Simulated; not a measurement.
# Rb2B2H14N2F6Ga2, a composed functional: a self-consistent calculation at fixed positions

Program: an electronic-structure code (development build), plane waves with its own PAW datasets. The cell is a stack of two films. It was generated, and needn't be a real material.

## Input

Lengths are in Å, energies in eV and positions fractional. Keys for the starting density, mixing and convergence are left out.

```yaml
crystal:
  lattice:
    - [5.353883, 0.040521, -0.002956]
    - [2.582259, 4.767307, -0.047223]
    - [-0.005688, -0.101194, 10.193761]
  atoms:
    - { symbol: Rb, position: [0.594847, 0.396474, 0.230599] }
    - { symbol: Rb, position: [0.251153, 0.105709, 0.039936] }
    - { symbol: B, position: [0.950975, 0.761413, 0.136127] }
    - { symbol: B, position: [0.211663, 0.128683, 0.336867] }
    - { symbol: H, position: [0.891975, 0.637245, 0.220754] }
    - { symbol: H, position: [0.230502, 0.001701, 0.250327] }
    - { symbol: H, position: [0.749593, 0.008938, 0.127255] }
    - { symbol: H, position: [0.406997, 0.153893, 0.343642] }
    - { symbol: H, position: [0.122146, 0.80329, 0.155767] }
    - { symbol: H, position: [0.04361, 0.329167, 0.319927] }
    - { symbol: H, position: [0.949252, 0.626068, 0.066351] }
    - { symbol: H, position: [0.617547, 0.297484, 0.032661] }
    - { symbol: "N", position: [0.688219, 0.063415, 0.502448] }
    - { symbol: "N", position: [0.175139, 0.092676, 0.765081] }
    - { symbol: F, position: [0.053182, 0.310582, 0.483291] }
    - { symbol: F, position: [0.551032, 0.309705, 0.787207] }
    - { symbol: F, position: [0.113153, 0.706382, 0.908686] }
    - { symbol: F, position: [0.618306, 0.694175, 0.90814] }
    - { symbol: H, position: [0.810989, 0.16617, 0.470382] }
    - { symbol: H, position: [0.986763, 0.126532, 0.790599] }
    - { symbol: H, position: [0.313036, 0.13357, 0.783971] }
    - { symbol: H, position: [0.482712, 0.159222, 0.470028] }
    - { symbol: Ga, position: [0.884598, 0.670432, 0.487195] }
    - { symbol: Ga, position: [0.373103, 0.675556, 0.770467] }
    - { symbol: H, position: [0.635945, 0.148181, 0.592496] }
    - { symbol: H, position: [0.16756, 0.119857, 0.675438] }
    - { symbol: F, position: [0.12297, 0.678688, 0.62905] }
    - { symbol: F, position: [0.652183, 0.66687, 0.623633] }
kpoints:
  mp_grid: { grid: [4, 4, 2], shift: [0.0, 0.5, 0.0] }
magnetization:
  spin_polarized: false
scf:
  occupations: { method: fermi_dirac }
  lower_state_search: "off"
hamiltonian:
  pseudopotentials: { kind: paw }
  xc: { exchange: r2scan, correlation: pbe }
basis:
  ecutwfc: 500
```

## Result

- Free energy: -20298.7885 eV per cell, -724.9567 eV per atom (its zero depends on the PAW datasets)
- Energy extrapolated to zero smearing: -20298.7251 eV per cell
- Valence electrons: 116
- k-points at the start of the run: 16
- Spin: not polarised

Electrons near each atom are the smooth valence density's integral over a sphere (radii in Å: Rb 1.40, B 1.15, H 0.66, N 1.02, F 0.96, Ga 1.40). The spheres may overlap, only waves up to 11 Å⁻¹ are summed, and the values aren't ionic charges.

| Atom | Electrons |
|---|---|
| Rb 1 | 7.63 |
| Rb 2 | 7.55 |
| B 3 | 3.94 |
| B 4 | 3.87 |
| H 5 | 0.76 |
| H 6 | 0.89 |
| H 7 | 0.79 |
| H 8 | 0.92 |
| H 9 | 0.94 |
| H 10 | 1.00 |
| H 11 | 0.95 |
| H 12 | 0.57 |
| N 13 | 5.58 |
| N 14 | 5.86 |
| F 15 | 6.88 |
| F 16 | 6.81 |
| F 17 | 6.75 |
| F 18 | 6.75 |
| H 19 | 0.82 |
| H 20 | 1.02 |
| H 21 | 1.23 |
| H 22 | 0.97 |
| Ga 23 | 13.26 |
| Ga 24 | 13.16 |
| H 25 | 0.99 |
| H 26 | 1.17 |
| F 27 | 6.79 |
| F 28 | 6.79 |

Long-wave Fourier components of the smooth valence density, as its integral over the cell times exp(-iG·r), in electrons:

| h k l | d, Å | Re | Im |
|---|---|---|---|
| 0 0 1 | 10.192 | -8.99 | 21.9 |
| 0 0 2 | 5.096 | 2.05 | 1.94 |
| 0 1 0 | 4.747 | -12.0 | 16.2 |
| 1 0 0 | 4.688 | 0.83 | -3.59 |
| 1 1 0 | 4.639 | -1.45 | -2.26 |
| 0 1 -1 | 4.336 | 23.6 | 7.21 |
| 1 0 1 | 4.273 | -2.69 | -23.0 |
| 0 1 1 | 4.271 | -12.6 | -5.18 |
| 1 0 -1 | 4.246 | -22.5 | -3.54 |
| 1 1 -1 | 4.239 | 12.1 | -16.1 |
| 1 1 1 | 4.205 | 17.4 | 7.45 |
| 0 1 -2 | 3.508 | 0.66 | 5.75 |
| 1 0 2 | 3.465 | 24.9 | 9.77 |
| 1 1 -2 | 3.449 | -32.8 | 3.68 |

This state isn't known to be the ground state.
